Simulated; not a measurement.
# Ge2Nb2Sc2, a composed functional: a self-consistent calculation at fixed positions

Program: an electronic-structure code (development build), plane waves with its own PAW datasets. The cell is a known structure type with other elements put in, then strained and with its atoms displaced. It was generated, and needn't be a real material.

## Input

Lengths are in Å, energies in eV and positions fractional. Keys for the starting density, mixing and convergence are left out.

```yaml
crystal:
  lattice:
    - [4.026566, -0.019574, 0.100648]
    - [-0.019574, 3.875736, -0.043177]
    - [0.189438, -0.081267, 7.574667]
  atoms:
    - { symbol: Ge, position: [0.251984, 0.267699, 0.254945] }
    - { symbol: Ge, position: [0.744572, 0.753451, 0.756934] }
    - { symbol: Nb, position: [0.261456, 0.270057, 0.660277] }
    - { symbol: Nb, position: [0.769438, 0.731673, 0.362758] }
    - { symbol: Sc, position: [0.741129, 0.233557, 0.994186] }
    - { symbol: Sc, position: [0.258471, 0.751362, 0.986865] }
kpoints:
  mp_grid: { grid: [5, 5, 3], shift: [0.5, 0.5, 0.5] }
magnetization:
  spin_polarized: false
scf:
  occupations: { method: gaussian, width: 0.0466 }
  lower_state_search: "off"
hamiltonian:
  pseudopotentials: { kind: paw }
  xc:
    exchange: { pbe: { weight: 1.0, kappa: 0.977, mu: 0.1615 } }
    correlation: lyp
basis:
  ecutwfc: 420
```

## Result

- Free energy: -21805.2485 eV per cell, -3634.2081 eV per atom (its zero depends on the PAW datasets)
- Energy extrapolated to zero smearing: -21805.2450 eV per cell
- Valence electrons: 76
- k-points at the start of the run: 38
- Spin: not polarised

Electrons near each atom are the smooth valence density's integral over a sphere (radii in Å: Ge 1.40, Nb 1.40, Sc 1.40). The spheres may overlap, only waves up to 11 Å⁻¹ are summed, and the values aren't ionic charges.

| Atom | Electrons |
|---|---|
| Ge 1 | 13.11 |
| Ge 2 | 13.29 |
| Nb 3 | 11.02 |
| Nb 4 | 10.97 |
| Sc 5 | 9.91 |
| Sc 6 | 9.88 |

Long-wave Fourier components of the smooth valence density, as its integral over the cell times exp(-iG·r), in electrons:

| h k l | d, Å | Re | Im |
|---|---|---|---|
| 0 0 1 | 7.566 | 6.25 | 2.18 |
| 1 0 0 | 4.023 | -0.95 | -0.07 |
| 0 1 0 | 3.875 | -2.24 | 0.11 |
| 0 0 2 | 3.783 | -11.7 | 4.20 |
| 1 0 1 | 3.628 | -9.24 | -1.65 |
| 1 0 -1 | 3.481 | 7.01 | 1.43 |
| 0 1 -1 | 3.479 | 10.7 | -1.39 |
| 0 1 1 | 3.419 | -6.84 | 1.18 |
| 1 0 2 | 2.827 | -11.5 | 2.87 |
| 1 -1 0 | 2.804 | 18.9 | 0.86 |
| 1 1 0 | 2.778 | -18.9 | 2.87 |
| 0 1 -2 | 2.736 | 13.9 | 1.56 |
| 1 0 -2 | 2.690 | 10.5 | 0.74 |
| 0 1 2 | 2.678 | -9.74 | 1.55 |

This state isn't known to be the ground state.
